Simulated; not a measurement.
# Tm4Pb2Pd4, a composed functional +U: a self-consistent calculation at fixed positions

Program: an electronic-structure code (development build), plane waves with its own PAW datasets. The cell is a known structure type with other elements put in, then strained and with its atoms displaced. It was generated, and needn't be a real material.

## Input

Lengths are in Å, energies in eV and positions fractional. Keys for the starting density, mixing and convergence are left out.

```yaml
crystal:
  lattice:
    - [7.618058, 0.111823, -0.069276]
    - [0.111823, 7.458525, -0.045737]
    - [-0.032544, -0.021486, 3.498873]
  atoms:
    - { symbol: Tm, position: [0.174675, 0.662922, 0.512021] }
    - { symbol: Tm, position: [0.318856, 0.175759, 0.511639] }
    - { symbol: Tm, position: [0.827257, 0.329162, 0.485948] }
    - { symbol: Tm, position: [0.671586, 0.835137, 0.498315] }
    - { symbol: Pb, position: [0.998642, 0.007809, 0.982704] }
    - { symbol: Pb, position: [0.496302, 0.505025, 0.998664] }
    - { symbol: Pd, position: [0.373753, 0.889199, 0.998986] }
    - { symbol: Pd, position: [0.128065, 0.376382, 0.013449] }
    - { symbol: Pd, position: [0.623216, 0.128555, 0.997311] }
    - { symbol: Pd, position: [0.880909, 0.622643, 0.000888] }
kpoints:
  mp_grid: { grid: [3, 3, 5], shift: [0.0, 0.0, 0.0] }
magnetization:
  spin_polarized: false
scf:
  occupations: { method: fermi_dirac, width: 0.0159 }
hamiltonian:
  pseudopotentials: { kind: paw }
  xc:
    exchange: { pbe: { weight: 1.0, kappa: 1.084, mu: 0.1585 } }
    correlation: { pbe: { weight: 1.0, beta: 0.08 } }
  hubbard:
    projectors: all-electron-ortho-atomic
    sites:
      - { species: Pd, l: d, u_eff: 0.73 }
      - { species: Tm, l: f, u_eff: 6.36 }
basis:
  ecutwfc: 420
```

## Result

- Free energy: -102589.5160 eV per cell, -10258.9516 eV per atom (its zero depends on the PAW datasets)
- Energy extrapolated to zero smearing: -102589.5014 eV per cell
- Valence electrons: 192
- k-points at the start of the run: 23
- Spin: not polarised

Electrons near each atom are the smooth valence density's integral over a sphere (radii in Å: Tm 1.40, Pb 1.40, Pd 1.40). The spheres may overlap, only waves up to 11 Å⁻¹ are summed, and the values aren't ionic charges.

| Atom | Electrons |
|---|---|
| Tm 1 | 21.02 |
| Tm 2 | 21.06 |
| Tm 3 | 21.02 |
| Tm 4 | 21.00 |
| Pb 5 | 12.18 |
| Pb 6 | 12.16 |
| Pd 7 | 17.45 |
| Pd 8 | 17.55 |
| Pd 9 | 17.47 |
| Pd 10 | 17.45 |

Eigenvalues of the Hubbard occupation matrices (for one spin):

- Tm 1 4f: 0.28 1.00 1.00 1.00 1.00 1.00 1.00
- Tm 2 4f: 0.27 1.00 1.00 1.00 1.00 1.00 1.00
- Tm 3 4f: 0.28 1.00 1.00 1.00 1.00 1.00 1.00
- Tm 4 4f: 0.28 1.00 1.00 1.00 1.00 1.00 1.00
- Pd 7 4d: 0.91 0.93 0.94 0.94 0.95
- Pd 8 4d: 0.91 0.93 0.94 0.94 0.94
- Pd 9 4d: 0.91 0.93 0.94 0.94 0.95
- Pd 10 4d: 0.91 0.93 0.94 0.94 0.95

Long-wave Fourier components of the smooth valence density, as its integral over the cell times exp(-iG·r), in electrons:

| h k l | d, Å | Re | Im |
|---|---|---|---|
| 1 0 0 | 7.615 | 0.79 | -1.77 |
| 0 1 0 | 7.456 | -0.36 | -2.88 |
| 1 1 0 | 5.408 | -28.3 | 0.86 |
| 1 -1 0 | 5.250 | -26.4 | 1.92 |
| 2 0 0 | 3.807 | -22.7 | -0.45 |
| 0 2 0 | 3.728 | -16.0 | -1.26 |
| 0 0 1 | 3.498 | 1.29 | 1.00 |
| 2 1 0 | 3.432 | 11.9 | 2.02 |
| 1 2 0 | 3.388 | -15.9 | -3.33 |
| 2 -1 0 | 3.351 | -12.5 | -2.45 |
| 1 -2 0 | 3.310 | 14.8 | 0.73 |
| 1 0 -1 | 3.201 | -3.24 | 0.46 |
| 0 1 -1 | 3.182 | 2.55 | -2.55 |
| 1 0 1 | 3.157 | 2.39 | -0.93 |

This state isn't known to be the ground state.
